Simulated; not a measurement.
# TbO2, PBE: a self-consistent calculation at fixed positions

Program: an electronic-structure code (development build), plane waves with its own PAW datasets. The cell is a known structure type with other elements put in, at an estimated volume. It was generated, and needn't be a real material.

## Input

Lengths are in Å, energies in eV and positions fractional. Keys for the starting density, mixing and convergence are left out.

```yaml
crystal:
  lattice:
    - [0.0, 2.53912222, 2.53912222]
    - [2.53912222, 0.0, 2.53912222]
    - [2.53912222, 2.53912222, 0.0]
  atoms:
    - { symbol: Tb, position: [0.0, 0.0, 0.0], spin: 7.0 }
    - { symbol: O, position: [0.25, 0.25, 0.25] }
    - { symbol: O, position: [0.75, 0.75, 0.75] }
kpoints:
  mp_grid: { grid: [6, 6, 6], shift: [0.0, 0.0, 0.0] }
magnetization:
  spin_polarized: true
scf:
  occupations: { method: fermi_dirac, width: 0.0117 }
hamiltonian:
  pseudopotentials: { kind: paw }
  xc: pbe
basis:
  ecutwfc: 420
```

## Result

- Free energy: -11082.3029 eV per cell, -3694.1010 eV per atom (its zero depends on the PAW datasets)
- Energy extrapolated to zero smearing: -11082.3029 eV per cell
- Valence electrons: 31
- k-points at the start of the run: 16
- Spin: collinear
- Total spin moment of the cell: about 7.0 μB

Electrons near each atom are the smooth valence density's integral over a sphere (radii in Å: Tb 1.40, O 0.95). The spheres may overlap, only waves up to 11 Å⁻¹ are summed, and the values aren't ionic charges. The spin moments are the program's own, from other spheres that don't overlap.

| Atom | Electrons | Spin moment, μB |
|---|---|---|
| Tb 1 | 17.21 | 6.27 |
| O 2 | 5.79 | 0.30 |
| O 3 | 5.79 | 0.30 |

Long-wave Fourier components of the smooth valence density, as its integral over the cell times exp(-iG·r), in electrons:

| h k l | d, Å | Re | Im |
|---|---|---|---|
| 0 0 1 | 2.932 | 11.3 | 0.00 |
| 0 1 0 | 2.932 | 11.3 | 0.00 |
| 1 0 0 | 2.932 | 11.3 | 0.00 |
| 1 1 1 | 2.932 | 11.3 | 0.00 |
| 0 1 1 | 2.539 | 1.85 | 0.00 |
| 1 0 1 | 2.539 | 1.85 | 0.00 |
| 1 1 0 | 2.539 | 1.85 | 0.00 |
| 0 1 -1 | 1.795 | 11.5 | 0.00 |
| 1 0 -1 | 1.795 | 11.5 | 0.00 |
| 1 1 2 | 1.795 | 11.5 | 0.00 |
| 1 2 1 | 1.795 | 11.5 | 0.00 |
| 1 -1 0 | 1.795 | 11.5 | 0.00 |
| 2 1 1 | 1.795 | 11.5 | 0.00 |
| 0 1 2 | 1.531 | 4.69 | 0.00 |

This state isn't known to be the ground state. An open f shell has many self-consistent states, and a run often ends in a higher one.
